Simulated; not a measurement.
# B2La2N2Ni2, PBEsol +U: a self-consistent calculation at fixed positions

Program: an electronic-structure code (development build), plane waves with its own PAW datasets. The cell is strained, with displaced atoms. It was generated, and needn't be a real material.

## Input

Lengths are in Å, energies in eV and positions fractional. Keys for the starting density, mixing and convergence are left out.

```yaml
crystal:
  lattice:
    - [3.619983, -0.013862, 0.00859]
    - [-0.013862, 3.748332, 0.003312]
    - [0.017595, 0.006783, 7.420072]
  atoms:
    - { symbol: B, position: [0.768533, 0.750237, 0.439436] }
    - { symbol: B, position: [0.251913, 0.242908, 0.561793] }
    - { symbol: La, position: [0.255001, 0.248277, 0.171551] }
    - { symbol: La, position: [0.751482, 0.752836, 0.829126] }
    - { symbol: "N", position: [0.751372, 0.752484, 0.181152] }
    - { symbol: "N", position: [0.257476, 0.259135, 0.820895] }
    - { symbol: Ni, position: [0.758629, 0.253092, 0.503821] }
    - { symbol: Ni, position: [0.262174, 0.759119, 0.497343] }
kpoints:
  mp_grid: { grid: [5, 5, 3], shift: [0.5, 0.5, 0.0] }
magnetization:
  spin_polarized: true
scf:
  occupations: { method: methfessel_paxton, width: 0.2724 }
hamiltonian:
  pseudopotentials: { kind: paw }
  xc: pbesol
  hubbard:
    projectors: all-electron-ortho-atomic
    sites:
      - { species: Ni, l: d, u_eff: 3.48 }
      - { species: "N", l: p, u_eff: 0.0 }
    v: [{ species: [Ni, "N"], l: [d, p], v: 0.73, r_cut: 3.52 }]
basis:
  ecutwfc: 420
```

## Result

- Free energy: -24995.9298 eV per cell, -3124.4912 eV per atom (its zero depends on the PAW datasets)
- Energy extrapolated to zero smearing: -24995.9253 eV per cell
- Valence electrons: 74
- k-points at the start of the run: 38
- Spin: collinear, with every site's spin moment under 0.01 μB

Electrons near each atom are the smooth valence density's integral over a sphere (radii in Å: B 1.15, La 1.40, N 1.02, Ni 1.38). The spheres may overlap, only waves up to 11 Å⁻¹ are summed, and the values aren't ionic charges.

| Atom | Electrons |
|---|---|
| B 1 | 3.37 |
| B 2 | 3.37 |
| La 3 | 8.37 |
| La 4 | 8.37 |
| N 5 | 4.71 |
| N 6 | 4.71 |
| Ni 7 | 18.86 |
| Ni 8 | 18.86 |

Long-wave Fourier components of the smooth valence density, as its integral over the cell times exp(-iG·r), in electrons:

| h k l | d, Å | Re | Im |
|---|---|---|---|
| 0 0 1 | 7.420 | -26.4 | 0.10 |
| 0 1 0 | 3.748 | 0.65 | -0.02 |
| 0 0 2 | 3.710 | 21.3 | -0.15 |
| 1 0 0 | 3.620 | -0.41 | 0.02 |
| 0 1 1 | 3.348 | -0.60 | -0.23 |
| 0 1 -1 | 3.343 | -0.66 | 0.20 |
| 1 0 1 | 3.260 | -0.93 | -0.09 |
| 1 0 -1 | 3.247 | 1.02 | 0.02 |
| 0 1 2 | 2.639 | -2.40 | -0.20 |
| 0 1 -2 | 2.634 | 3.50 | 0.11 |
| 1 -1 0 | 2.614 | -11.1 | 0.44 |
| 1 0 2 | 2.597 | -0.84 | -0.03 |
| 1 1 0 | 2.594 | 11.1 | -2.02 |
| 1 0 -2 | 2.585 | 0.64 | -0.02 |

This state isn't known to be the ground state.
